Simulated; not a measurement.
# N4H8LiCl2, PBE: a self-consistent calculation at fixed positions

Program: an electronic-structure code (development build), plane waves with its own PAW datasets. The cell is disordered. It was generated, and needn't be a real material.

## Input

Lengths are in Å, energies in eV and positions fractional. Keys for the starting density, mixing and convergence are left out.

```yaml
crystal:
  lattice:
    - [5.438222, 0.069631, 0.406562]
    - [0.793408, 5.985607, -0.549984]
    - [-0.320349, -0.616531, 5.126393]
  atoms:
    - { symbol: "N", position: [0.732135, 0.062431, 0.928304] }
    - { symbol: "N", position: [0.533817, 0.518067, 0.095489] }
    - { symbol: "N", position: [0.352088, 0.98146, 0.064664] }
    - { symbol: "N", position: [0.527573, 0.721238, 0.684432] }
    - { symbol: H, position: [0.848371, 0.172679, 0.393137] }
    - { symbol: H, position: [0.071088, 0.801017, 0.038828] }
    - { symbol: H, position: [0.75206, 0.726339, 0.987214] }
    - { symbol: H, position: [0.728318, 0.931776, 0.323146] }
    - { symbol: Li, position: [0.052786, 0.395811, 0.050321] }
    - { symbol: Cl, position: [0.001643, 0.728662, 0.600108] }
    - { symbol: Cl, position: [0.47594, 0.286424, 0.615248] }
    - { symbol: H, position: [0.027851, 0.34624, 0.561127] }
    - { symbol: H, position: [0.096523, 0.961688, 0.33601] }
    - { symbol: H, position: [0.27381, 0.979831, 0.595249] }
    - { symbol: H, position: [0.469961, 0.821696, 0.346348] }
kpoints:
  mp_grid: { grid: [4, 3, 4], shift: [0.0, 0.0, 0.0] }
magnetization:
  spin_polarized: false
scf:
  occupations: { method: fermi_dirac }
  lower_state_search: "off"
hamiltonian:
  pseudopotentials: { kind: paw }
  xc: pbe
basis:
  ecutwfc: 420
```

## Result

- Free energy: -3997.3422 eV per cell, -266.4895 eV per atom (its zero depends on the PAW datasets)
- Energy extrapolated to zero smearing: -3997.2061 eV per cell
- Valence electrons: 45
- k-points at the start of the run: 26
- Spin: not polarised

Electrons near each atom are the smooth valence density's integral over a sphere (radii in Å: N 1.02, H 0.66, Li 1.40, Cl 1.28). The spheres may overlap, only waves up to 11 Å⁻¹ are summed, and the values aren't ionic charges.

| Atom | Electrons |
|---|---|
| N 1 | 4.09 |
| N 2 | 4.12 |
| N 3 | 4.13 |
| N 4 | 4.09 |
| H 5 | 0.45 |
| H 6 | 0.44 |
| H 7 | 0.41 |
| H 8 | 0.41 |
| Li 9 | 2.22 |
| Cl 10 | 6.00 |
| Cl 11 | 5.96 |
| H 12 | 0.45 |
| H 13 | 0.44 |
| H 14 | 0.41 |
| H 15 | 0.42 |

Long-wave Fourier components of the smooth valence density, as its integral over the cell times exp(-iG·r), in electrons:

| h k l | d, Å | Re | Im |
|---|---|---|---|
| 0 1 0 | 5.860 | 2.15 | 3.89 |
| 1 0 0 | 5.398 | -7.80 | 1.23 |
| 0 0 1 | 5.047 | 1.62 | 5.76 |
| 0 1 -1 | 4.321 | 4.39 | -1.40 |
| 1 1 0 | 4.285 | 0.92 | 2.92 |
| 1 0 1 | 3.765 | -4.62 | -0.02 |
| 1 -1 0 | 3.716 | 0.61 | -2.67 |
| 1 0 -1 | 3.613 | -0.82 | 2.89 |
| 1 1 -1 | 3.494 | 5.32 | -3.54 |
| 0 1 1 | 3.467 | 0.68 | -2.01 |
| 1 -1 1 | 3.265 | -1.36 | 4.66 |
| 1 1 1 | 3.079 | -4.19 | -4.93 |
| 0 2 0 | 2.930 | -0.79 | 0.37 |
| 0 2 -1 | 2.816 | 9.75 | 7.41 |

This state isn't known to be the ground state.
